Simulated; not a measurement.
# Fe10Si6, revPBE: a self-consistent calculation at fixed positions

Program: an electronic-structure code (development build), plane waves with its own PAW datasets. The cell is strained, with displaced atoms. It was generated, and needn't be a real material.

## Input

Lengths are in Å, energies in eV and positions fractional. Keys for the starting density, mixing and convergence are left out.

```yaml
crystal:
  lattice:
    - [6.837134, -0.028576, 0.154345]
    - [-3.443314, 5.850254, -0.089855]
    - [0.107784, -0.010227, 4.653705]
  atoms:
    - { symbol: Fe, position: [0.330397, 0.657423, 0.9944], spin: 4.0 }
    - { symbol: Fe, position: [0.643337, 0.304277, 0.504012], spin: 4.0 }
    - { symbol: Fe, position: [0.640942, 0.322222, 0.013987], spin: 4.0 }
    - { symbol: Fe, position: [0.338155, 0.669151, 0.515399], spin: 4.0 }
    - { symbol: Fe, position: [0.208893, 0.982511, 0.262118], spin: 4.0 }
    - { symbol: Fe, position: [0.198514, 0.223824, 0.74078], spin: 4.0 }
    - { symbol: Fe, position: [0.033984, 0.243532, 0.214342], spin: 4.0 }
    - { symbol: Fe, position: [0.769165, 0.982947, 0.776547], spin: 4.0 }
    - { symbol: Fe, position: [0.782842, 0.78846, 0.236743], spin: 4.0 }
    - { symbol: Fe, position: [0.991844, 0.766908, 0.723464], spin: 4.0 }
    - { symbol: Si, position: [0.588764, 0.982697, 0.267173] }
    - { symbol: Si, position: [0.598182, 0.608554, 0.733596] }
    - { symbol: Si, position: [0.994824, 0.594821, 0.27021] }
    - { symbol: Si, position: [0.407478, 0.020236, 0.771898] }
    - { symbol: Si, position: [0.38092, 0.405088, 0.229928] }
    - { symbol: Si, position: [0.999827, 0.416847, 0.764757] }
kpoints:
  mp_grid: { grid: [3, 3, 4], shift: [0.0, 0.5, 0.5] }
magnetization:
  spin_polarized: true
scf:
  occupations: { method: cold, width: 0.0666 }
hamiltonian:
  pseudopotentials: { kind: paw }
  xc: revpbe
basis:
  ecutwfc: 420
```

## Result

- Free energy: -48670.4914 eV per cell, -3041.9057 eV per atom (its zero depends on the PAW datasets)
- Energy extrapolated to zero smearing: -48670.4926 eV per cell
- Valence electrons: 184
- k-points at the start of the run: 18
- Spin: collinear
- Total spin moment of the cell: about 16.5 μB

Electrons near each atom are the smooth valence density's integral over a sphere (radii in Å: Fe 1.40, Si 1.40). The spheres may overlap, only waves up to 11 Å⁻¹ are summed, and the values aren't ionic charges. The spin moments are the program's own, from other spheres that don't overlap.

| Atom | Electrons | Spin moment, μB |
|---|---|---|
| Fe 1 | 16.63 | 1.28 |
| Fe 2 | 16.46 | 1.29 |
| Fe 3 | 16.46 | 1.27 |
| Fe 4 | 16.61 | 1.25 |
| Fe 5 | 15.88 | 2.11 |
| Fe 6 | 15.88 | 2.19 |
| Fe 7 | 16.10 | 1.73 |
| Fe 8 | 15.93 | 1.99 |
| Fe 9 | 15.87 | 2.10 |
| Fe 10 | 15.97 | 1.79 |
| Si 11 | 4.03 | -0.07 |
| Si 12 | 4.10 | -0.07 |
| Si 13 | 3.98 | -0.07 |
| Si 14 | 4.13 | -0.06 |
| Si 15 | 4.32 | -0.06 |
| Si 16 | 4.00 | -0.07 |

Long-wave Fourier components of the smooth valence density, as its integral over the cell times exp(-iG·r), in electrons:

| h k l | d, Å | Re | Im |
|---|---|---|---|
| 1 -1 0 | 5.917 | 9.02 | 2.65 |
| 1 0 0 | 5.875 | 5.29 | -4.22 |
| 0 1 0 | 5.836 | 6.81 | 1.26 |
| 0 0 1 | 4.650 | 2.42 | 0.98 |
| 1 -1 1 | 3.732 | -0.82 | 6.34 |
| 1 0 1 | 3.714 | -0.90 | 2.68 |
| 0 1 -1 | 3.644 | 1.06 | -2.69 |
| 0 1 1 | 3.630 | -2.94 | -4.10 |
| 1 -1 -1 | 3.584 | 6.41 | 8.00 |
| 1 0 -1 | 3.582 | 2.69 | 3.37 |
| 2 -1 0 | 3.416 | 38.2 | 2.59 |
| 1 -2 0 | 3.393 | 30.0 | -3.79 |
| 1 1 0 | 3.369 | 24.9 | 7.85 |
| 2 -2 0 | 2.959 | -41.3 | 8.60 |

This state isn't known to be the ground state.
